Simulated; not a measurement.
# K2LiAlF6, PBE: a self-consistent calculation at fixed positions

Program: an electronic-structure code (development build), plane waves with its own PAW datasets. The cell matches entry 6000427 of the Crystallography Open Database, at 1.048 times its volume per atom.

## Input

Lengths are in Å, energies in eV and positions fractional. Keys for the starting density, mixing and convergence are left out.

```yaml
crystal:
  lattice:
    - [0.0, 3.982634, 3.982634]
    - [3.982634, 0.0, 3.982634]
    - [3.982634, 3.982634, 0.0]
  atoms:
    - { symbol: K, position: [0.25, 0.25, 0.25] }
    - { symbol: K, position: [0.75, 0.75, 0.75] }
    - { symbol: Li, position: [0.5, 0.5, 0.5] }
    - { symbol: Al, position: [0.0, 0.0, 0.0] }
    - { symbol: F, position: [0.7689, 0.2311, 0.2311] }
    - { symbol: F, position: [0.2311, 0.7689, 0.2311] }
    - { symbol: F, position: [0.2311, 0.7689, 0.7689] }
    - { symbol: F, position: [0.7689, 0.2311, 0.7689] }
    - { symbol: F, position: [0.2311, 0.2311, 0.7689] }
    - { symbol: F, position: [0.7689, 0.7689, 0.2311] }
kpoints:
  mp_grid: { grid: [4, 4, 4], shift: [0.0, 0.0, 0.0] }
magnetization:
  spin_polarized: false
scf:
  occupations: { method: fermi_dirac, width: 0.0283 }
  lower_state_search: "off"
hamiltonian:
  pseudopotentials: { kind: paw }
  xc: pbe
basis:
  ecutwfc: 420
```

## Result

- Free energy: -8683.2881 eV per cell, -868.3288 eV per atom (its zero depends on the PAW datasets)
- Energy extrapolated to zero smearing: -8683.2881 eV per cell
- Valence electrons: 66
- k-points at the start of the run: 8
- Spin: not polarised

Electrons near each atom are the smooth valence density's integral over a sphere (radii in Å: K 1.40, Li 1.40, Al 1.40, F 0.96). The spheres may overlap, only waves up to 11 Å⁻¹ are summed, and the values aren't ionic charges.

| Atom | Electrons |
|---|---|
| K 1 | 7.86 |
| K 2 | 7.86 |
| Li 3 | 2.87 |
| Al 4 | 4.24 |
| F 5 | 6.76 |
| F 6 | 6.76 |
| F 7 | 6.76 |
| F 8 | 6.76 |
| F 9 | 6.76 |
| F 10 | 6.76 |

Long-wave Fourier components of the smooth valence density, as its integral over the cell times exp(-iG·r), in electrons:

| h k l | d, Å | Re | Im |
|---|---|---|---|
| 0 1 0 | 4.599 | 3.60 | 0.00 |
| 1 0 0 | 4.599 | 3.60 | 0.00 |
| 0 0 1 | 4.599 | 3.60 | 0.00 |
| 1 1 1 | 4.599 | 3.60 | 0.00 |
| 1 1 0 | 3.983 | 3.27 | 0.00 |
| 0 1 1 | 3.983 | 3.27 | 0.00 |
| 1 0 1 | 3.983 | 3.27 | 0.00 |
| 0 1 -1 | 2.816 | 1.50 | 0.00 |
| 1 0 -1 | 2.816 | 1.50 | 0.00 |
| 1 -1 0 | 2.816 | 1.50 | 0.00 |
| 1 2 1 | 2.816 | 1.50 | 0.00 |
| 2 1 1 | 2.816 | 1.50 | 0.00 |
| 1 1 2 | 2.816 | 1.50 | 0.00 |
| 0 2 1 | 2.402 | -2.64 | 0.00 |

This state isn't known to be the ground state.
